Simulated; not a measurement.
# Cl2BaH2, r2SCAN with spin-orbit coupling: a self-consistent calculation at fixed positions

Program: an electronic-structure code (development build), plane waves with its own PAW datasets. The cell is a crystal's, with a point defect. It was generated, and needn't be a real material.

## Input

Lengths are in Å, energies in eV and positions fractional. Keys for the starting density, mixing and convergence are left out.

```yaml
crystal:
  lattice:
    - [4.348036, 0.010717, 0.018921]
    - [0.010717, 4.341085, -0.016988]
    - [0.031168, -0.027984, 7.145669]
  atoms:
    - { symbol: Cl, position: [0.264104, 0.239327, 0.643665] }
    - { symbol: Cl, position: [0.751003, 0.756104, 0.348347] }
    - { symbol: Ba, position: [0.738458, 0.753063, 0.786184] }
    - { symbol: H, position: [0.744135, 0.247935, 0.005553] }
    - { symbol: H, position: [0.251736, 0.740601, 0.008824] }
kpoints:
  mp_grid: { grid: [4, 4, 3], shift: [0.5, 0.5, 0.0] }
magnetization:
  noncollinear: true
  spin_orbit: true
scf:
  occupations: { method: gaussian, width: 0.2237 }
hamiltonian:
  pseudopotentials: { kind: paw_fr }
  xc: r2scan
basis:
  ecutwfc: 500
```

## Result

- Free energy: -8150.6329 eV per cell, -1630.1266 eV per atom (its zero depends on the PAW datasets)
- Energy extrapolated to zero smearing: -8150.5209 eV per cell
- Valence electrons: 26
- k-points at the start of the run: 24
- Spin: spinor wavefunctions, with every site's spin moment under 0.01 μB

Electrons near each atom are the smooth valence density's integral over a sphere (radii in Å: Cl 1.28, Ba 1.40, H 0.66). The spheres may overlap, only waves up to 11 Å⁻¹ are summed, and the values aren't ionic charges.

| Atom | Electrons |
|---|---|
| Cl 1 | 6.18 |
| Cl 2 | 6.00 |
| Ba 3 | 7.31 |
| H 4 | 0.49 |
| H 5 | 0.49 |

Long-wave Fourier components of the smooth valence density, as its integral over the cell times exp(-iG·r), in electrons:

| h k l | d, Å | Re | Im |
|---|---|---|---|
| 0 0 1 | 7.145 | -3.91 | 7.24 |
| 1 0 0 | 4.348 | -0.88 | 5.49 |
| 0 1 0 | 4.341 | 0.61 | 5.47 |
| 1 0 1 | 3.729 | 2.69 | 0.54 |
| 0 1 -1 | 3.723 | -2.90 | 1.02 |
| 1 0 -1 | 3.700 | -2.45 | 1.89 |
| 0 1 1 | 3.697 | 2.28 | 1.40 |
| 0 0 2 | 3.573 | -5.08 | 1.76 |
| 1 1 0 | 3.080 | -9.54 | 0.12 |
| 1 -1 0 | 3.064 | 9.42 | -0.10 |
| 1 1 1 | 2.829 | 4.52 | -3.12 |
| 1 -1 1 | 2.828 | -4.07 | 3.32 |
| 1 1 -1 | 2.828 | 4.09 | 2.91 |
| 1 -1 -1 | 2.804 | -4.45 | -2.58 |

A later search on this cell and these settings reached a state 217 meV per atom lower, so the state above isn't the ground state.
